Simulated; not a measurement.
# Ni2, a composed functional: a self-consistent calculation at fixed positions

Program: an electronic-structure code (development build), plane waves with its own PAW datasets. The cell is a known structure type with other elements put in, at an estimated volume. It was generated, and needn't be a real material.

## Input

Lengths are in Å, energies in eV and positions fractional. Keys for the starting density, mixing and convergence are left out.

```yaml
crystal:
  lattice:
    - [1.329709, 2.303123, 0.0]
    - [-1.329709, 2.303123, 0.0]
    - [0.0, 0.0, 4.181982]
  atoms:
    - { symbol: Ni, position: [0.3333, 0.3334, 0.25] }
    - { symbol: Ni, position: [0.6666, 0.6667, 0.75] }
kpoints:
  mp_grid: { grid: [5, 5, 3], shift: [0, 0, 0] }
magnetization:
  spin_polarized: false
scf:
  occupations: { method: fermi_dirac }
hamiltonian:
  pseudopotentials: { kind: paw }
  xc:
    exchange: pbe
    correlation: pbe
    exx: { coeff: 0.295, omega: 0.3 }
basis:
  ecutwfc: 420
```

## Result

The hybrid ran on the mesh above. Its free energy and density were then corrected to a 8×8×4 mesh, by adding the change that a PBE run showed between the two meshes.

- Free energy: -11673.4677 eV per cell, -5836.7338 eV per atom (its zero depends on the PAW datasets)
- Valence electrons: 36
- k-points at the start of the run: 18
- Spin: not polarised

Electrons near each atom are the smooth valence density's integral over a sphere (radii in Å: Ni 1.38). The spheres may overlap, only waves up to 11 Å⁻¹ are summed, and the values aren't ionic charges.

| Atom | Electrons |
|---|---|
| Ni 1 | 17.58 |
| Ni 2 | 17.58 |

Long-wave Fourier components of the smooth valence density, as its integral over the cell times exp(-iG·r), in electrons:

| h k l | d, Å | Re | Im |
|---|---|---|---|
| 0 1 0 | 2.303 | -11.7 | 0.00 |
| 1 0 0 | 2.303 | -11.7 | 0.00 |
| 1 1 0 | 2.303 | -11.7 | 0.00 |
| 0 0 2 | 2.091 | -21.8 | 0.00 |
| 0 1 1 | 2.017 | -18.4 | 0.01 |
| 0 1 -1 | 2.017 | 18.4 | -0.01 |
| 1 0 1 | 2.017 | -18.4 | -0.01 |
| 1 0 -1 | 2.017 | 18.4 | 0.01 |
| 1 1 1 | 2.017 | 18.3 | 0.00 |
| 1 1 -1 | 2.017 | -18.3 | 0.00 |
| 0 1 2 | 1.548 | 8.23 | 0.00 |
| 0 1 -2 | 1.548 | 8.23 | 0.00 |
| 1 0 2 | 1.548 | 8.23 | 0.00 |
| 1 0 -2 | 1.548 | 8.23 | 0.00 |

This state isn't known to be the ground state.
